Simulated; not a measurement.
# K2PbVF6, BLYP: a self-consistent calculation at fixed positions

Program: an electronic-structure code (development build), plane waves with its own PAW datasets. The cell is a known structure type with other elements put in, at an estimated volume. It was generated, and needn't be a real material.

## Input

Lengths are in Å, energies in eV and positions fractional. Keys for the starting density, mixing and convergence are left out.

```yaml
crystal:
  lattice:
    - [0.0, 4.08723424, 4.08723424]
    - [4.08723424, 0.0, 4.08723424]
    - [4.08723424, 4.08723424, 0.0]
  atoms:
    - { symbol: K, position: [0.25, 0.25, 0.25] }
    - { symbol: K, position: [0.75, 0.75, 0.75] }
    - { symbol: Pb, position: [0.5, 0.5, 0.5] }
    - { symbol: V, position: [0.0, 0.0, 0.0] }
    - { symbol: F, position: [0.7775, 0.2225, 0.2225] }
    - { symbol: F, position: [0.2225, 0.7775, 0.2225] }
    - { symbol: F, position: [0.2225, 0.7775, 0.7775] }
    - { symbol: F, position: [0.7775, 0.2225, 0.7775] }
    - { symbol: F, position: [0.2225, 0.2225, 0.7775] }
    - { symbol: F, position: [0.7775, 0.7775, 0.2225] }
kpoints:
  mp_grid: { grid: [4, 4, 4], shift: [0.0, 0.0, 0.0] }
magnetization:
  spin_polarized: false
scf:
  occupations: { method: fermi_dirac, width: 0.0185 }
  lower_state_search: "off"
hamiltonian:
  pseudopotentials: { kind: paw }
  xc: blyp
basis:
  ecutwfc: 420
```

## Result

- Free energy: -22809.6684 eV per cell, -2280.9668 eV per atom (its zero depends on the PAW datasets)
- Energy extrapolated to zero smearing: -22809.6543 eV per cell
- Valence electrons: 87
- k-points at the start of the run: 8
- Spin: not polarised

Electrons near each atom are the smooth valence density's integral over a sphere (radii in Å: K 1.40, Pb 1.40, V 1.40, F 0.96). The spheres may overlap, only waves up to 11 Å⁻¹ are summed, and the values aren't ionic charges.

| Atom | Electrons |
|---|---|
| K 1 | 7.86 |
| K 2 | 7.86 |
| Pb 3 | 12.16 |
| V 4 | 14.65 |
| F 5 | 6.81 |
| F 6 | 6.81 |
| F 7 | 6.81 |
| F 8 | 6.81 |
| F 9 | 6.81 |
| F 10 | 6.81 |

Long-wave Fourier components of the smooth valence density, as its integral over the cell times exp(-iG·r), in electrons:

| h k l | d, Å | Re | Im |
|---|---|---|---|
| 0 0 1 | 4.720 | 6.68 | 0.00 |
| 0 1 0 | 4.720 | 6.68 | 0.00 |
| 1 0 0 | 4.720 | 6.68 | 0.00 |
| 1 1 1 | 4.720 | 6.68 | 0.00 |
| 0 1 1 | 4.087 | 20.1 | 0.00 |
| 1 0 1 | 4.087 | 20.1 | 0.00 |
| 1 1 0 | 4.087 | 20.1 | 0.00 |
| 1 2 1 | 2.890 | 15.6 | 0.00 |
| 2 1 1 | 2.890 | 15.6 | 0.00 |
| 0 1 -1 | 2.890 | 15.6 | 0.00 |
| 1 0 -1 | 2.890 | 15.6 | 0.00 |
| 1 1 2 | 2.890 | 15.6 | 0.00 |
| 1 -1 0 | 2.890 | 15.6 | 0.00 |
| 0 1 2 | 2.465 | -0.24 | 0.00 |

This state isn't known to be the ground state.
